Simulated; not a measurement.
# Rb2Sr2S2, PBE: a self-consistent calculation at fixed positions

Program: an electronic-structure code (development build), plane waves with its own PAW datasets. The cell is a known structure type with other elements put in, at an estimated volume. It was generated, and needn't be a real material.

## Input

Lengths are in Å, energies in eV and positions fractional. Keys for the starting density, mixing and convergence are left out.

```yaml
crystal:
  lattice:
    - [3.466326, 4.239057, 0.0]
    - [3.466326, -4.239057, 0.0]
    - [0.0, 0.0, -6.88775]
  atoms:
    - { symbol: Rb, position: [0.3753, 0.6247, 0.75] }
    - { symbol: Rb, position: [0.6247, 0.3753, 0.25] }
    - { symbol: Sr, position: [0.0, 0.0, 0.0] }
    - { symbol: Sr, position: [0.0, 0.0, 0.5] }
    - { symbol: S, position: [0.8, 0.2, 0.75] }
    - { symbol: S, position: [0.2, 0.8, 0.25] }
kpoints:
  mp_grid: { grid: [4, 4, 3], shift: [0.5, 0.5, 0.5] }
magnetization:
  spin_polarized: false
scf:
  occupations: { method: gaussian, width: 0.0326 }
  lower_state_search: "off"
hamiltonian:
  pseudopotentials: { kind: paw }
  xc: pbe
basis:
  ecutwfc: 420
```

## Result

- Free energy: -15428.9036 eV per cell, -2571.4839 eV per atom (its zero depends on the PAW datasets)
- Energy extrapolated to zero smearing: -15428.9035 eV per cell
- Valence electrons: 50
- k-points at the start of the run: 12
- Spin: not polarised

Electrons near each atom are the smooth valence density's integral over a sphere (radii in Å: Rb 1.40, Sr 1.40, S 1.32). The spheres may overlap, only waves up to 11 Å⁻¹ are summed, and the values aren't ionic charges.

| Atom | Electrons |
|---|---|
| Rb 1 | 7.47 |
| Rb 2 | 7.47 |
| Sr 3 | 8.39 |
| Sr 4 | 8.39 |
| S 5 | 5.51 |
| S 6 | 5.51 |

Long-wave Fourier components of the smooth valence density, as its integral over the cell times exp(-iG·r), in electrons:

| h k l | d, Å | Re | Im |
|---|---|---|---|
| 0 1 0 | 5.367 | 8.52 | 0.00 |
| 1 0 0 | 5.367 | 8.52 | 0.00 |
| 1 -1 0 | 4.239 | 6.03 | 0.00 |
| 0 1 1 | 4.233 | -0.16 | 0.00 |
| 0 1 -1 | 4.233 | 0.16 | 0.00 |
| 1 0 1 | 4.233 | 0.16 | 0.00 |
| 1 0 -1 | 4.233 | -0.16 | 0.00 |
| 1 -1 1 | 3.610 | -14.4 | 0.00 |
| 1 -1 -1 | 3.610 | 14.4 | 0.00 |
| 1 1 0 | 3.466 | 27.7 | 0.00 |
| 0 0 2 | 3.444 | -5.99 | 0.00 |
| 0 1 2 | 2.898 | 12.9 | 0.00 |
| 0 1 -2 | 2.898 | 12.9 | 0.00 |
| 1 0 2 | 2.898 | 12.9 | 0.00 |

This state isn't known to be the ground state.
